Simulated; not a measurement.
# C3OH5, r2SCAN: a self-consistent calculation at fixed positions

Program: an electronic-structure code (development build), plane waves with its own PAW datasets. The system is an isolated atom, molecule or cluster in a periodic box.

## Input

Lengths are in Å, energies in eV and positions fractional. Keys for the starting density, mixing and convergence are left out.

```yaml
crystal:
  lattice:
    - [12.496681, 0.0, 0.0]
    - [0.0, 9.972219, 0.0]
    - [0.0, 0.0, 10.608866]
  atoms:
    - { symbol: C, position: [0.625200801, 0.53070604, 0.44748661], spin: 0.0 }
    - { symbol: C, position: [0.557192907, 0.500892288, 0.543265934], spin: 0.0 }
    - { symbol: O, position: [0.479592735, 0.393042305, 0.53945643], spin: 0.0 }
    - { symbol: C, position: [0.378130928, 0.465493916, 0.545111419], spin: 1.0 }
    - { symbol: H, position: [0.615851207, 0.480689287, 0.364048557], spin: 0.0 }
    - { symbol: H, position: [0.683106668, 0.606957695, 0.457969516], spin: 0.0 }
    - { symbol: H, position: [0.566546088, 0.553386615, 0.631588691], spin: 0.0 }
    - { symbol: H, position: [0.316893332, 0.396515127, 0.536315176], spin: 0.0 }
    - { symbol: H, position: [0.369125238, 0.52034314, 0.635951443], spin: 0.0 }
kpoints:
  mp_grid: { grid: [1, 1, 1], shift: [0.0, 0.0, 0.0] }
magnetization:
  spin_polarized: true
scf:
  occupations: { method: fermi_dirac, width: 0.0431 }
hamiltonian:
  pseudopotentials: { kind: paw }
  xc: r2scan
basis:
  ecutwfc: 500
```

## Result

- Free energy: -1399.5883 eV per cell, -155.5098 eV per atom (its zero depends on the PAW datasets)
- Energy extrapolated to zero smearing: -1399.5883 eV per cell
- Valence electrons: 23
- k-points at the start of the run: 1
- Spin: collinear
- Total spin moment of the cell: about 1.0 μB

Electrons near each atom are the smooth valence density's integral over a sphere (radii in Å: C 1.06, O 0.95, H 0.66). The spheres may overlap, only waves up to 11 Å⁻¹ are summed, and the values aren't ionic charges. The spin moments are the program's own, from other spheres that don't overlap.

| Atom | Electrons | Spin moment, μB |
|---|---|---|
| C 1 | 4.65 | 0.00 |
| C 2 | 4.62 | 0.00 |
| O 3 | 5.86 | 0.10 |
| C 4 | 4.32 | 0.15 |
| H 5 | 0.96 | 0.00 |
| H 6 | 0.91 | 0.00 |
| H 7 | 0.89 | 0.00 |
| H 8 | 0.96 | 0.00 |
| H 9 | 0.85 | 0.01 |

Long-wave Fourier components of the smooth valence density, as its integral over the cell times exp(-iG·r), in electrons:

| h k l | d, Å | Re | Im |
|---|---|---|---|
| 1 0 0 | 12.497 | -18.1 | 1.01 |
| 0 0 1 | 10.609 | -20.5 | 2.90 |
| 0 1 0 | 9.972 | -20.1 | -3.44 |
| 1 0 1 | 8.088 | 18.6 | -3.54 |
| 1 0 -1 | 8.088 | 13.7 | 1.94 |
| 1 1 0 | 7.795 | 13.3 | 2.26 |
| 1 -1 0 | 7.795 | 18.1 | -4.46 |
| 0 1 1 | 7.266 | 19.0 | 0.88 |
| 0 1 -1 | 7.266 | 16.5 | 5.77 |
| 1 1 1 | 6.282 | -14.9 | -0.19 |
| 1 1 -1 | 6.282 | -8.49 | -4.50 |
| 1 -1 1 | 6.282 | -17.4 | 6.58 |
| 1 -1 -1 | 6.282 | -15.0 | 1.68 |
| 2 0 0 | 6.248 | 7.69 | -1.56 |

This state isn't known to be the ground state.
